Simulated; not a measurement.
# TbCu, HSE06: a self-consistent calculation at fixed positions

Program: an electronic-structure code (development build), plane waves with its own PAW datasets. The cell is a known structure type with other elements put in, at an estimated volume. It was generated, and needn't be a real material.

## Input

Lengths are in Å, energies in eV and positions fractional. Keys for the starting density, mixing and convergence are left out.

```yaml
crystal:
  lattice:
    - [3.50704124, 0.0, 0.0]
    - [0.0, 3.50704124, 0.0]
    - [0.0, 0.0, 3.50704124]
  atoms:
    - { symbol: Tb, position: [0.0, 0.0, 0.0], spin: 6.0 }
    - { symbol: Cu, position: [0.5, 0.5, 0.5], spin: 1.0 }
kpoints:
  mp_grid: { grid: [3, 3, 3], shift: [0, 0, 0] }
magnetization:
  spin_polarized: true
scf:
  occupations: { method: fermi_dirac }
hamiltonian:
  pseudopotentials: { kind: paw }
  xc: hse06
basis:
  ecutwfc: 420
```

## Result

The hybrid ran on the mesh above. Its free energy and density were then corrected to a 5×5×5 mesh, by adding the change that a PBE run showed between the two meshes.

- Free energy: -16570.0430 eV per cell, -8285.0215 eV per atom (its zero depends on the PAW datasets)
- Valence electrons: 38
- Spin: collinear
- Total spin moment of the cell: about 6.1 μB

Electrons near each atom are the smooth valence density's integral over a sphere (radii in Å: Tb 1.40, Cu 1.40). The spheres may overlap, only waves up to 11 Å⁻¹ are summed, and the values aren't ionic charges. The spin moments are the program's own, from other spheres that don't overlap.

| Atom | Electrons | Spin moment, μB |
|---|---|---|
| Tb 1 | 16.61 | 6.19 |
| Cu 2 | 18.45 | 0.08 |

Long-wave Fourier components of the smooth valence density, as its integral over the cell times exp(-iG·r), in electrons:

| h k l | d, Å | Re | Im |
|---|---|---|---|
| 0 0 1 | 3.507 | -2.84 | 0.00 |
| 0 1 0 | 3.507 | -2.84 | 0.00 |
| 1 0 0 | 3.507 | -2.84 | 0.00 |
| 0 1 1 | 2.480 | 22.9 | 0.00 |
| 0 1 -1 | 2.480 | 22.9 | 0.00 |
| 1 0 1 | 2.480 | 22.9 | 0.00 |
| 1 0 -1 | 2.480 | 22.9 | 0.00 |
| 1 1 0 | 2.480 | 22.9 | 0.00 |
| 1 -1 0 | 2.480 | 22.9 | 0.00 |
| 1 1 1 | 2.025 | -3.68 | 0.00 |
| 1 1 -1 | 2.025 | -3.68 | 0.00 |
| 1 -1 1 | 2.025 | -3.68 | 0.00 |
| 1 -1 -1 | 2.025 | -3.62 | 0.00 |
| 0 0 2 | 1.754 | 16.4 | 0.00 |

A later search on this cell and these settings reached a lower state, so the state above isn't the ground state. A hybrid can settle in a wrong state on a partly filled d or f shell, so these values are doubtful.
